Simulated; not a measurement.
# Bi4Br2Au2, r2SCAN: a self-consistent calculation at fixed positions

Program: an electronic-structure code (development build), plane waves with its own PAW datasets. The cell is a known structure type with other elements put in, at an estimated volume. It was generated, and needn't be a real material.

## Input

Lengths are in Å, energies in eV and positions fractional. Keys for the starting density, mixing and convergence are left out.

```yaml
crystal:
  lattice:
    - [4.664772, 0.0, 0.0]
    - [0.0, 4.664772, 0.0]
    - [0.0, 0.0, 10.025779]
  atoms:
    - { symbol: Bi, position: [0.25, 0.25, 0.818] }
    - { symbol: Bi, position: [0.75, 0.75, 0.182] }
    - { symbol: Br, position: [0.75, 0.75, 0.7622] }
    - { symbol: Br, position: [0.25, 0.25, 0.2378] }
    - { symbol: Bi, position: [0.75, 0.25, 0.5] }
    - { symbol: Bi, position: [0.25, 0.75, 0.5] }
    - { symbol: Au, position: [0.75, 0.25, 0.0] }
    - { symbol: Au, position: [0.25, 0.75, 0.0] }
kpoints:
  mp_grid: { grid: [4, 4, 2], shift: [0.5, 0.5, 0.5] }
magnetization:
  spin_polarized: false
scf:
  occupations: { method: cold, width: 0.0665 }
  lower_state_search: "off"
hamiltonian:
  pseudopotentials: { kind: paw }
  xc: r2scan
basis:
  ecutwfc: 500
```

## Result

- Free energy: -81555.1905 eV per cell, -10194.3988 eV per atom (its zero depends on the PAW datasets)
- Energy extrapolated to zero smearing: -81555.1864 eV per cell
- Valence electrons: 112
- k-points at the start of the run: 3
- Spin: not polarised

Electrons near each atom are the smooth valence density's integral over a sphere (radii in Å: Bi 1.40, Br 1.40, Au 1.40). The spheres may overlap, only waves up to 11 Å⁻¹ are summed, and the values aren't ionic charges.

| Atom | Electrons |
|---|---|
| Bi 1 | 12.68 |
| Bi 2 | 12.68 |
| Br 3 | 6.04 |
| Br 4 | 6.04 |
| Bi 5 | 12.70 |
| Bi 6 | 12.70 |
| Au 7 | 17.79 |
| Au 8 | 17.79 |

Long-wave Fourier components of the smooth valence density, as its integral over the cell times exp(-iG·r), in electrons:

| h k l | d, Å | Re | Im |
|---|---|---|---|
| 0 0 1 | 10.026 | 20.9 | 0.00 |
| 0 0 2 | 5.013 | 29.7 | 0.00 |
| 0 1 1 | 4.229 | 10.0 | 0.00 |
| 0 1 -1 | 4.229 | -10.0 | 0.00 |
| 1 0 1 | 4.229 | 10.0 | 0.00 |
| 1 0 -1 | 4.229 | -10.0 | 0.00 |
| 0 1 2 | 3.415 | 12.3 | 0.00 |
| 0 1 -2 | 3.415 | -12.3 | 0.00 |
| 1 0 2 | 3.415 | 12.3 | 0.00 |
| 1 0 -2 | 3.415 | -12.3 | 0.00 |
| 0 0 3 | 3.342 | -10.2 | 0.00 |
| 1 1 0 | 3.299 | 18.5 | 0.00 |
| 1 -1 0 | 3.299 | -18.5 | 0.00 |
| 1 1 1 | 3.133 | 0.77 | 0.00 |

This state isn't known to be the ground state.
